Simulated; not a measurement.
# KCa7O8, r2SCAN: a self-consistent calculation at fixed positions

Program: an electronic-structure code (development build), plane waves with its own PAW datasets. The cell is a crystal's, with a point defect. It was generated, and needn't be a real material.

## Input

Lengths are in Å, energies in eV and positions fractional. Keys for the starting density, mixing and convergence are left out.

```yaml
crystal:
  lattice:
    - [0.0, 4.82984049, 4.82984049]
    - [4.82984049, 0.0, 4.82984049]
    - [4.82984049, 4.82984049, 0.0]
  atoms:
    - { symbol: K, position: [0.0, 0.0, 0.0] }
    - { symbol: Ca, position: [0.0, 0.0, 0.5] }
    - { symbol: Ca, position: [0.0, 0.5, 0.0] }
    - { symbol: Ca, position: [0.0, 0.5, 0.5] }
    - { symbol: Ca, position: [0.5, 0.0, 0.0] }
    - { symbol: Ca, position: [0.5, 0.0, 0.5] }
    - { symbol: Ca, position: [0.5, 0.5, 0.0] }
    - { symbol: Ca, position: [0.5, 0.5, 0.5] }
    - { symbol: O, position: [0.25, 0.25, 0.25] }
    - { symbol: O, position: [0.249491022, 0.249491022, 0.750508978], spin: 0.1667 }
    - { symbol: O, position: [0.249491022, 0.750508978, 0.249491022], spin: 0.1667 }
    - { symbol: O, position: [0.249491022, 0.750508978, 0.750508978], spin: 0.1667 }
    - { symbol: O, position: [0.750508978, 0.249491022, 0.249491022], spin: 0.1667 }
    - { symbol: O, position: [0.750508978, 0.249491022, 0.750508978], spin: 0.1667 }
    - { symbol: O, position: [0.750508978, 0.750508978, 0.249491022], spin: 0.1667 }
    - { symbol: O, position: [0.75, 0.75, 0.75] }
kpoints:
  mp_grid: { grid: [3, 3, 3], shift: [0.0, 0.0, 0.0] }
magnetization:
  spin_polarized: true
scf:
  occupations: { method: fermi_dirac }
hamiltonian:
  pseudopotentials: { kind: paw }
  xc: r2scan
basis:
  ecutwfc: 500
```

## Result

- Free energy: -18867.3264 eV per cell, -1179.2079 eV per atom (its zero depends on the PAW datasets)
- Energy extrapolated to zero smearing: -18867.2368 eV per cell
- Valence electrons: 127
- k-points at the start of the run: 4
- Spin: collinear
- Total spin moment of the cell: about 0.9 μB

Electrons near each atom are the smooth valence density's integral over a sphere (radii in Å: K 1.40, Ca 1.40, O 0.95). The spheres may overlap, only waves up to 11 Å⁻¹ are summed, and the values aren't ionic charges. The spin moments are the program's own, from other spheres that don't overlap.

| Atom | Electrons | Spin moment, μB |
|---|---|---|
| K 1 | 8.18 | 0.02 |
| Ca 2 | 8.60 | 0.00 |
| Ca 3 | 8.60 | 0.00 |
| Ca 4 | 8.60 | 0.00 |
| Ca 5 | 8.60 | 0.00 |
| Ca 6 | 8.60 | 0.00 |
| Ca 7 | 8.60 | 0.00 |
| Ca 8 | 8.62 | 0.00 |
| O 9 | 5.69 | 0.00 |
| O 10 | 5.66 | 0.14 |
| O 11 | 5.66 | 0.14 |
| O 12 | 5.66 | 0.14 |
| O 13 | 5.66 | 0.14 |
| O 14 | 5.66 | 0.14 |
| O 15 | 5.66 | 0.14 |
| O 16 | 5.69 | 0.00 |

Long-wave Fourier components of the smooth valence density, as its integral over the cell times exp(-iG·r), in electrons:

| h k l | d, Å | Re | Im |
|---|---|---|---|
| 0 0 1 | 5.577 | -0.56 | 0.00 |
| 0 1 0 | 5.577 | -0.56 | 0.00 |
| 1 0 0 | 5.577 | -0.56 | 0.00 |
| 1 1 1 | 5.577 | -0.56 | 0.00 |
| 0 1 1 | 4.830 | -0.64 | 0.00 |
| 1 0 1 | 4.830 | -0.64 | 0.00 |
| 1 1 0 | 4.830 | -0.64 | 0.00 |
| 0 1 -1 | 3.415 | -0.51 | 0.00 |
| 1 0 -1 | 3.415 | -0.51 | 0.00 |
| 1 1 2 | 3.415 | -0.51 | 0.00 |
| 1 2 1 | 3.415 | -0.51 | 0.00 |
| 1 -1 0 | 3.415 | -0.51 | 0.00 |
| 2 1 1 | 3.415 | -0.51 | 0.00 |
| 0 1 2 | 2.913 | -0.57 | 0.00 |

This state isn't known to be the ground state.
